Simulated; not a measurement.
# SrPdSn3, PBE: a self-consistent calculation at fixed positions

Program: an electronic-structure code (development build), plane waves with its own PAW datasets. The cell is a slab in vacuum. It was generated, and needn't be a real material.

## Input

Lengths are in Å, energies in eV and positions fractional. Keys for the starting density, mixing and convergence are left out.

```yaml
crystal:
  lattice:
    - [4.85245, 0.0, 0.0]
    - [-0.007137, -4.852588, 0.0]
    - [0.0, 0.0, 12.724519]
  atoms:
    - { symbol: Sr, position: [0.453816, 0.458811, 0.403314] }
    - { symbol: Pd, position: [0.956628, 0.954796, 0.280218] }
    - { symbol: Sn, position: [0.45853, 0.963371, 0.187407] }
    - { symbol: Sn, position: [0.957394, 0.457179, 0.182492] }
    - { symbol: Sn, position: [0.452185, 0.464979, 0.039071] }
kpoints:
  mp_grid: { grid: [4, 4, 1], shift: [0.5, 0.5, 0.0] }
magnetization:
  spin_polarized: false
scf:
  occupations: { method: fermi_dirac }
  lower_state_search: "off"
hamiltonian:
  pseudopotentials: { kind: paw }
  xc: pbe
basis:
  ecutwfc: 420
```

## Result

- Free energy: -28590.0240 eV per cell, -5718.0048 eV per atom (its zero depends on the PAW datasets)
- Energy extrapolated to zero smearing: -28589.9535 eV per cell
- Valence electrons: 70
- k-points at the start of the run: 8
- Spin: not polarised

Electrons near each atom are the smooth valence density's integral over a sphere (radii in Å: Sr 1.40, Pd 1.40, Sn 1.40). The spheres may overlap, only waves up to 11 Å⁻¹ are summed, and the values aren't ionic charges.

| Atom | Electrons |
|---|---|
| Sr 1 | 7.92 |
| Pd 2 | 17.28 |
| Sn 3 | 12.23 |
| Sn 4 | 12.23 |
| Sn 5 | 12.12 |

Long-wave Fourier components of the smooth valence density, as its integral over the cell times exp(-iG·r), in electrons:

| h k l | d, Å | Re | Im |
|---|---|---|---|
| 0 0 1 | 12.725 | 12.9 | -50.7 |
| 0 0 2 | 6.362 | -18.4 | -9.74 |
| 0 1 0 | 4.853 | -2.64 | -0.30 |
| 1 0 0 | 4.852 | -2.43 | -1.04 |
| 0 1 1 | 4.534 | -5.71 | -9.91 |
| 0 1 -1 | 4.534 | -10.1 | 6.06 |
| 1 0 1 | 4.534 | -5.12 | -9.94 |
| 1 0 -1 | 4.534 | -9.30 | 5.56 |
| 0 0 3 | 4.242 | -2.25 | 5.96 |
| 0 1 2 | 3.858 | -24.4 | -1.44 |
| 0 1 -2 | 3.858 | -21.7 | -10.2 |
| 1 0 2 | 3.858 | -23.0 | -2.86 |
| 1 0 -2 | 3.858 | -21.0 | -10.1 |
| 1 -1 0 | 3.434 | 8.98 | 0.48 |

This state isn't known to be the ground state.
